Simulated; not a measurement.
# Hg24, r2SCAN: a self-consistent calculation at fixed positions

Program: an electronic-structure code (development build), plane waves with its own PAW datasets. The cell is disordered. It was generated, and needn't be a real material.

## Input

Lengths are in Å, energies in eV and positions fractional. Keys for the starting density, mixing and convergence are left out.

```yaml
crystal:
  lattice:
    - [10.170991, -0.766783, 0.107511]
    - [0.691873, 7.276753, 0.235818]
    - [1.043397, -0.267856, 7.858176]
  atoms:
    - { symbol: Hg, position: [0.95258, 0.771391, 0.235974] }
    - { symbol: Hg, position: [0.471677, 0.056666, 0.808842] }
    - { symbol: Hg, position: [0.571954, 0.813617, 0.483182] }
    - { symbol: Hg, position: [0.270631, 0.379169, 0.858364] }
    - { symbol: Hg, position: [0.258696, 0.129723, 0.6034] }
    - { symbol: Hg, position: [0.018013, 0.369072, 0.343448] }
    - { symbol: Hg, position: [0.346832, 0.511659, 0.509773] }
    - { symbol: Hg, position: [0.846678, 0.15276, 0.157025] }
    - { symbol: Hg, position: [0.340021, 0.266012, 0.223998] }
    - { symbol: Hg, position: [0.811907, 0.731005, 0.630867] }
    - { symbol: Hg, position: [0.208233, 0.603266, 0.135488] }
    - { symbol: Hg, position: [0.772378, 0.822129, 0.990033] }
    - { symbol: Hg, position: [0.544676, 0.214157, 0.465442] }
    - { symbol: Hg, position: [0.269749, 0.777129, 0.797199] }
    - { symbol: Hg, position: [0.743959, 0.502585, 0.304716] }
    - { symbol: Hg, position: [0.768539, 0.435294, 0.903864] }
    - { symbol: Hg, position: [0.010423, 0.0053, 0.504512] }
    - { symbol: Hg, position: [0.5197, 0.957697, 0.153545] }
    - { symbol: Hg, position: [0.2734, 0.858831, 0.362419] }
    - { symbol: Hg, position: [0.136996, 0.055528, 0.094666] }
    - { symbol: Hg, position: [0.750545, 0.124681, 0.678446] }
    - { symbol: Hg, position: [0.068969, 0.560957, 0.659687] }
    - { symbol: Hg, position: [0.004745, 0.204681, 0.820202] }
    - { symbol: Hg, position: [0.52243, 0.560657, 0.109114] }
kpoints:
  mp_grid: { grid: [2, 3, 3], shift: [0.5, 0.0, 0.0] }
magnetization:
  spin_polarized: false
scf:
  occupations: { method: fermi_dirac }
  lower_state_search: "off"
hamiltonian:
  pseudopotentials: { kind: paw }
  xc: r2scan
basis:
  ecutwfc: 500
```

## Result

- Free energy: -331864.7814 eV per cell, -13827.6992 eV per atom (its zero depends on the PAW datasets)
- Energy extrapolated to zero smearing: -331864.6818 eV per cell
- Valence electrons: 480
- k-points at the start of the run: 9
- Spin: not polarised

Electrons near each atom are the smooth valence density's integral over a sphere (radii in Å: Hg 1.40). The spheres may overlap, only waves up to 11 Å⁻¹ are summed, and the values aren't ionic charges.

| Atom | Electrons |
|---|---|
| Hg 1 | 18.64 |
| Hg 2 | 18.61 |
| Hg 3 | 18.58 |
| Hg 4 | 18.68 |
| Hg 5 | 18.72 |
| Hg 6 | 18.61 |
| Hg 7 | 18.65 |
| Hg 8 | 18.62 |
| Hg 9 | 18.65 |
| Hg 10 | 18.61 |
| Hg 11 | 18.69 |
| Hg 12 | 18.62 |
| Hg 13 | 18.62 |
| Hg 14 | 18.61 |
| Hg 15 | 18.61 |
| Hg 16 | 18.60 |
| Hg 17 | 18.66 |
| Hg 18 | 18.64 |
| Hg 19 | 18.68 |
| Hg 20 | 18.62 |
| Hg 21 | 18.61 |
| Hg 22 | 18.62 |
| Hg 23 | 18.66 |
| Hg 24 | 18.59 |

Long-wave Fourier components of the smooth valence density, as its integral over the cell times exp(-iG·r), in electrons:

| h k l | d, Å | Re | Im |
|---|---|---|---|
| 1 0 0 | 10.092 | 10.5 | -22.2 |
| 0 0 1 | 7.849 | -14.7 | -19.8 |
| 0 1 0 | 7.312 | 16.1 | -8.31 |
| 1 0 1 | 6.679 | 4.31 | 18.4 |
| 1 1 0 | 5.974 | -19.0 | -0.52 |
| 1 -1 0 | 5.870 | 5.44 | 10.2 |
| 1 0 -1 | 5.804 | 0.68 | 2.09 |
| 0 1 1 | 5.371 | 7.70 | 8.45 |
| 0 1 -1 | 5.329 | -22.9 | -14.5 |
| 2 0 0 | 5.046 | -31.6 | 20.4 |
| 1 1 1 | 4.979 | -4.92 | -31.4 |
| 1 -1 1 | 4.885 | -8.23 | -3.84 |
| 1 1 -1 | 4.556 | 20.7 | 5.26 |
| 2 0 1 | 4.553 | -31.1 | -29.7 |

This state isn't known to be the ground state.
